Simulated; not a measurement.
# PdPtAs6, r2SCAN: a self-consistent calculation at fixed positions

Program: an electronic-structure code (development build), plane waves with its own PAW datasets. The cell is a known structure type with other elements put in, then strained and with its atoms displaced. It was generated, and needn't be a real material.

## Input

Lengths are in Å, energies in eV and positions fractional. Keys for the starting density, mixing and convergence are left out.

```yaml
crystal:
  lattice:
    - [6.185206, -0.055678, 0.019974]
    - [-3.140822, 5.391744, -0.050949]
    - [0.051065, -3.620734, 5.871587]
  atoms:
    - { symbol: Pd, position: [0.000708, 0.01131, 0.99484] }
    - { symbol: Pt, position: [0.508241, 0.01294, 0.513534] }
    - { symbol: As, position: [0.266659, 0.149968, 0.723072] }
    - { symbol: As, position: [0.573917, 0.845188, 0.740337] }
    - { symbol: As, position: [0.891389, 0.464061, 0.735182] }
    - { symbol: As, position: [0.71949, 0.824471, 0.263104] }
    - { symbol: As, position: [0.431008, 0.154917, 0.264642] }
    - { symbol: As, position: [0.112644, 0.54505, 0.266216] }
kpoints:
  mp_grid: { grid: [4, 4, 3], shift: [0.0, 0.5, 0.0] }
magnetization:
  spin_polarized: false
scf:
  occupations: { method: fermi_dirac }
  lower_state_search: "off"
hamiltonian:
  pseudopotentials: { kind: paw }
  xc: r2scan
basis:
  ecutwfc: 500
```

## Result

- Free energy: -48705.2336 eV per cell, -6088.1542 eV per atom (its zero depends on the PAW datasets)
- Energy extrapolated to zero smearing: -48705.1330 eV per cell
- Valence electrons: 126
- k-points at the start of the run: 24
- Spin: not polarised

Electrons near each atom are the smooth valence density's integral over a sphere (radii in Å: Pd 1.40, Pt 1.40, As 1.40). The spheres may overlap, only waves up to 11 Å⁻¹ are summed, and the values aren't ionic charges.

| Atom | Electrons |
|---|---|
| Pd 1 | 17.22 |
| Pt 2 | 17.76 |
| As 3 | 13.95 |
| As 4 | 13.83 |
| As 5 | 13.92 |
| As 6 | 13.80 |
| As 7 | 13.77 |
| As 8 | 13.85 |

Long-wave Fourier components of the smooth valence density, as its integral over the cell times exp(-iG·r), in electrons:

| h k l | d, Å | Re | Im |
|---|---|---|---|
| 0 0 1 | 5.844 | -7.48 | 1.72 |
| 0 1 -1 | 5.150 | -6.94 | -2.09 |
| 1 -1 0 | 5.141 | -6.88 | -0.43 |
| 1 0 0 | 5.085 | -6.65 | 0.64 |
| 1 -1 1 | 4.625 | 30.8 | 1.64 |
| 1 0 -1 | 4.550 | 31.3 | -0.19 |
| 0 1 0 | 4.544 | 31.5 | -0.49 |
| 0 1 -2 | 3.419 | 25.2 | -1.51 |
| 1 -1 -1 | 3.381 | 23.1 | 2.93 |
| 1 0 1 | 3.378 | 22.9 | 1.08 |
| 1 -2 1 | 3.119 | -6.52 | 3.22 |
| 2 -1 0 | 3.092 | -6.68 | 0.56 |
| 1 1 -1 | 3.071 | -6.57 | -1.69 |
| 1 -1 2 | 2.958 | 4.71 | 1.98 |

This state isn't known to be the ground state.
